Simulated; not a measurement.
# P2O8Mg2, a composed functional: a self-consistent calculation at fixed positions

Program: an electronic-structure code (development build), plane waves with its own PAW datasets. The cell is a known structure type with other elements put in, then strained and with its atoms displaced. It was generated, and needn't be a real material.

## Input

Lengths are in Å, energies in eV and positions fractional. Keys for the starting density, mixing and convergence are left out.

```yaml
crystal:
  lattice:
    - [3.520317, 3.548743, 0.001776]
    - [3.50867, -3.537084, 0.018106]
    - [-0.019637, 0.016143, -6.967068]
  atoms:
    - { symbol: P, position: [0.299407, 0.316427, 0.008078] }
    - { symbol: P, position: [0.706805, 0.705295, 0.492869] }
    - { symbol: O, position: [0.587383, 0.260134, 0.030291] }
    - { symbol: O, position: [0.429769, 0.726105, 0.551414] }
    - { symbol: O, position: [0.277267, 0.575652, 0.950879] }
    - { symbol: O, position: [0.739015, 0.42586, 0.454584] }
    - { symbol: Mg, position: [0.19442, 0.773983, 0.74394] }
    - { symbol: Mg, position: [0.795886, 0.200669, 0.265502] }
    - { symbol: O, position: [0.22719, 0.123067, 0.847958] }
    - { symbol: O, position: [0.767206, 0.894814, 0.341458] }
    - { symbol: O, position: [0.11369, 0.271445, 0.178583] }
    - { symbol: O, position: [0.849109, 0.762167, 0.68257] }
kpoints:
  mp_grid: { grid: [4, 4, 3], shift: [0.5, 0.5, 0.0] }
magnetization:
  spin_polarized: false
scf:
  occupations: { method: fermi_dirac }
  lower_state_search: "off"
hamiltonian:
  pseudopotentials: { kind: paw }
  xc: { exchange: pbe, correlation: pbe }
basis:
  ecutwfc: 420
```

## Result

- Free energy: -9899.3600 eV per cell, -824.9467 eV per atom (its zero depends on the PAW datasets)
- Energy extrapolated to zero smearing: -9899.1735 eV per cell
- Valence electrons: 78
- k-points at the start of the run: 24
- Spin: not polarised

Electrons near each atom are the smooth valence density's integral over a sphere (radii in Å: P 1.39, O 0.95, Mg 1.40). The spheres may overlap, only waves up to 11 Å⁻¹ are summed, and the values aren't ionic charges.

| Atom | Electrons |
|---|---|
| P 1 | 11.42 |
| P 2 | 11.52 |
| O 3 | 5.90 |
| O 4 | 6.00 |
| O 5 | 6.13 |
| O 6 | 6.06 |
| Mg 7 | 10.89 |
| Mg 8 | 11.72 |
| O 9 | 5.87 |
| O 10 | 6.10 |
| O 11 | 5.93 |
| O 12 | 5.91 |

Long-wave Fourier components of the smooth valence density, as its integral over the cell times exp(-iG·r), in electrons:

| h k l | d, Å | Re | Im |
|---|---|---|---|
| 0 0 1 | 6.967 | -0.75 | 0.46 |
| 1 0 0 | 4.998 | 1.29 | 1.75 |
| 0 1 0 | 4.982 | -1.29 | 0.05 |
| 0 1 -1 | 4.066 | 22.3 | -17.0 |
| 1 0 -1 | 4.063 | -21.0 | -18.4 |
| 1 0 1 | 4.060 | 20.6 | -20.4 |
| 0 1 1 | 4.038 | -23.7 | -18.7 |
| 1 -1 0 | 3.543 | -1.63 | 3.56 |
| 1 1 0 | 3.514 | 9.84 | 1.71 |
| 0 0 2 | 3.483 | -4.25 | 3.24 |
| 1 -1 1 | 3.164 | 13.9 | 0.44 |
| 1 -1 -1 | 3.152 | -13.5 | -1.85 |
| 1 1 -1 | 3.145 | 0.14 | 9.54 |
| 1 1 1 | 3.131 | -1.23 | 10.1 |

This state isn't known to be the ground state.
